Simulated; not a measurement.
# InLu3I, a composed functional +U: a self-consistent calculation at fixed positions

Program: an electronic-structure code (development build), plane waves with its own PAW datasets. The cell is a known structure type with other elements put in, at an estimated volume. It was generated, and needn't be a real material.

## Input

Lengths are in Å, energies in eV and positions fractional. Keys for the starting density, mixing and convergence are left out.

```yaml
crystal:
  lattice:
    - [5.160231, 0.0, 0.0]
    - [0.0, 5.160231, 0.0]
    - [0.0, 0.0, 5.160231]
  atoms:
    - { symbol: In, position: [0.0, 0.0, 0.0] }
    - { symbol: Lu, position: [0.5, 0.5, 0.0] }
    - { symbol: Lu, position: [0.0, 0.5, 0.5] }
    - { symbol: Lu, position: [0.5, 0.0, 0.5] }
    - { symbol: I, position: [0.5, 0.5, 0.5] }
kpoints:
  mp_grid: { grid: [4, 4, 4], shift: [0.5, 0.5, 0.5] }
magnetization:
  spin_polarized: false
scf:
  occupations: { method: fermi_dirac }
  lower_state_search: "off"
hamiltonian:
  pseudopotentials: { kind: paw }
  xc: { exchange: { slater: 0.61, pbe: 0.39 }, correlation: lda }
  hubbard:
    projectors: all-electron-ortho-atomic
    sites: [{ species: Lu, l: f, u_eff: 3.86 }]
basis:
  ecutwfc: 420
```

## Result

- Free energy: -56827.7479 eV per cell, -11365.5496 eV per atom (its zero depends on the PAW datasets)
- Energy extrapolated to zero smearing: -56827.6669 eV per cell
- Valence electrons: 105
- k-points at the start of the run: 4
- Spin: not polarised

Electrons near each atom are the smooth valence density's integral over a sphere (radii in Å: In 1.40, Lu 1.40, I 1.40). The spheres may overlap, only waves up to 11 Å⁻¹ are summed, and the values aren't ionic charges.

| Atom | Electrons |
|---|---|
| In 1 | 11.35 |
| Lu 2 | 23.11 |
| Lu 3 | 23.11 |
| Lu 4 | 23.11 |
| I 5 | 15.88 |

Eigenvalues of the Hubbard occupation matrices (for one spin):

- Lu 2 4f: 1.00 1.00 1.00 1.00 1.00 1.00 1.00
- Lu 3 4f: 1.00 1.00 1.00 1.00 1.00 1.00 1.00
- Lu 4 4f: 1.00 1.00 1.00 1.00 1.00 1.00 1.00

Long-wave Fourier components of the smooth valence density, as its integral over the cell times exp(-iG·r), in electrons:

| h k l | d, Å | Re | Im |
|---|---|---|---|
| 0 0 1 | 5.160 | -24.8 | 0.00 |
| 0 1 0 | 5.160 | -24.8 | 0.00 |
| 1 0 0 | 5.160 | -24.8 | 0.00 |
| 0 1 1 | 3.649 | 1.51 | 0.00 |
| 0 1 -1 | 3.649 | 1.51 | 0.00 |
| 1 0 1 | 3.649 | 1.51 | 0.00 |
| 1 0 -1 | 3.649 | 1.51 | 0.00 |
| 1 1 0 | 3.649 | 1.51 | 0.00 |
| 1 -1 0 | 3.649 | 1.51 | 0.00 |
| 1 1 1 | 2.979 | 48.8 | 0.00 |
| 1 1 -1 | 2.979 | 48.8 | 0.00 |
| 1 -1 1 | 2.979 | 48.8 | 0.00 |
| 1 -1 -1 | 2.979 | 48.8 | 0.00 |
| 0 0 2 | 2.580 | 62.0 | 0.00 |

This state isn't known to be the ground state.
